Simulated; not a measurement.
# Ag4Pd2O8, RPBE +U: a self-consistent calculation at fixed positions

Program: an electronic-structure code (development build), plane waves with its own PAW datasets. The cell is a known structure type with other elements put in, at an estimated volume. It was generated, and needn't be a real material.

## Input

Lengths are in Å, energies in eV and positions fractional. Keys for the starting density, mixing and convergence are left out.

```yaml
crystal:
  lattice:
    - [0.0, 0.0, 5.497513]
    - [4.011258, -4.011258, 2.748756]
    - [4.011258, 4.011258, -2.748756]
  atoms:
    - { symbol: Ag, position: [0.3222, 0.8556, 0.5] }
    - { symbol: Ag, position: [0.1778, 0.5, 0.8556] }
    - { symbol: Ag, position: [0.6778, 0.1444, 0.5] }
    - { symbol: Ag, position: [0.8222, 0.5, 0.1444] }
    - { symbol: Pd, position: [0.1699, 0.0, 0.0] }
    - { symbol: Pd, position: [0.6699, 0.0, 0.0] }
    - { symbol: O, position: [0.248, 0.112, 0.308] }
    - { symbol: O, position: [0.36, 0.692, 0.112] }
    - { symbol: O, position: [0.052, 0.888, 0.692] }
    - { symbol: O, position: [0.94, 0.308, 0.888] }
    - { symbol: O, position: [0.748, 0.692, 0.888] }
    - { symbol: O, position: [0.86, 0.888, 0.308] }
    - { symbol: O, position: [0.552, 0.308, 0.112] }
    - { symbol: O, position: [0.44, 0.112, 0.692] }
kpoints:
  mp_grid: { grid: [4, 3, 3], shift: [0.0, 0.0, 0.0] }
magnetization:
  spin_polarized: false
scf:
  occupations: { method: fermi_dirac }
  lower_state_search: "off"
hamiltonian:
  pseudopotentials: { kind: paw }
  xc: rpbe
  hubbard:
    projectors: all-electron-ortho-atomic
    sites: [{ species: Pd, l: d, u_eff: 2.6 }]
basis:
  ecutwfc: 420
```

## Result

- Free energy: -48880.9337 eV per cell, -3491.4953 eV per atom (its zero depends on the PAW datasets)
- Energy extrapolated to zero smearing: -48880.8046 eV per cell
- Valence electrons: 160
- k-points at the start of the run: 14
- Spin: not polarised

Electrons near each atom are the smooth valence density's integral over a sphere (radii in Å: Ag 1.40, Pd 1.40, O 0.95). The spheres may overlap, only waves up to 11 Å⁻¹ are summed, and the values aren't ionic charges.

| Atom | Electrons |
|---|---|
| Ag 1 | 18.27 |
| Ag 2 | 18.27 |
| Ag 3 | 18.27 |
| Ag 4 | 18.27 |
| Pd 5 | 18.57 |
| Pd 6 | 18.57 |
| O 7 | 5.66 |
| O 8 | 5.66 |
| O 9 | 5.66 |
| O 10 | 5.66 |
| O 11 | 5.66 |
| O 12 | 5.66 |
| O 13 | 5.66 |
| O 14 | 5.66 |

Eigenvalues of the Hubbard occupation matrices (for one spin):

- Pd 5 4d: 0.55 0.88 0.94 0.94 0.94
- Pd 6 4d: 0.55 0.88 0.94 0.94 0.94

Long-wave Fourier components of the smooth valence density, as its integral over the cell times exp(-iG·r), in electrons:

| h k l | d, Å | Re | Im |
|---|---|---|---|
| 0 1 0 | 5.673 | 27.5 | 0.00 |
| 0 0 1 | 5.673 | 27.5 | 0.00 |
| 0 1 1 | 4.011 | -20.0 | 0.00 |
| 0 1 -1 | 4.011 | -20.0 | 0.00 |
| 1 2 0 | 3.005 | 29.0 | 9.09 |
| 1 0 1 | 3.005 | 29.0 | 9.09 |
| 1 0 -2 | 3.005 | -29.0 | -9.09 |
| 1 1 1 | 3.005 | -29.0 | -9.09 |
| 1 1 -2 | 3.005 | 29.0 | 9.09 |
| 1 2 -1 | 3.005 | -29.0 | -9.09 |
| 1 -1 0 | 3.005 | -29.0 | -9.09 |
| 1 -1 -1 | 3.005 | 29.0 | 9.09 |
| 0 2 0 | 2.836 | 30.4 | 0.00 |
| 0 0 2 | 2.836 | 30.4 | 0.00 |

This state isn't known to be the ground state.
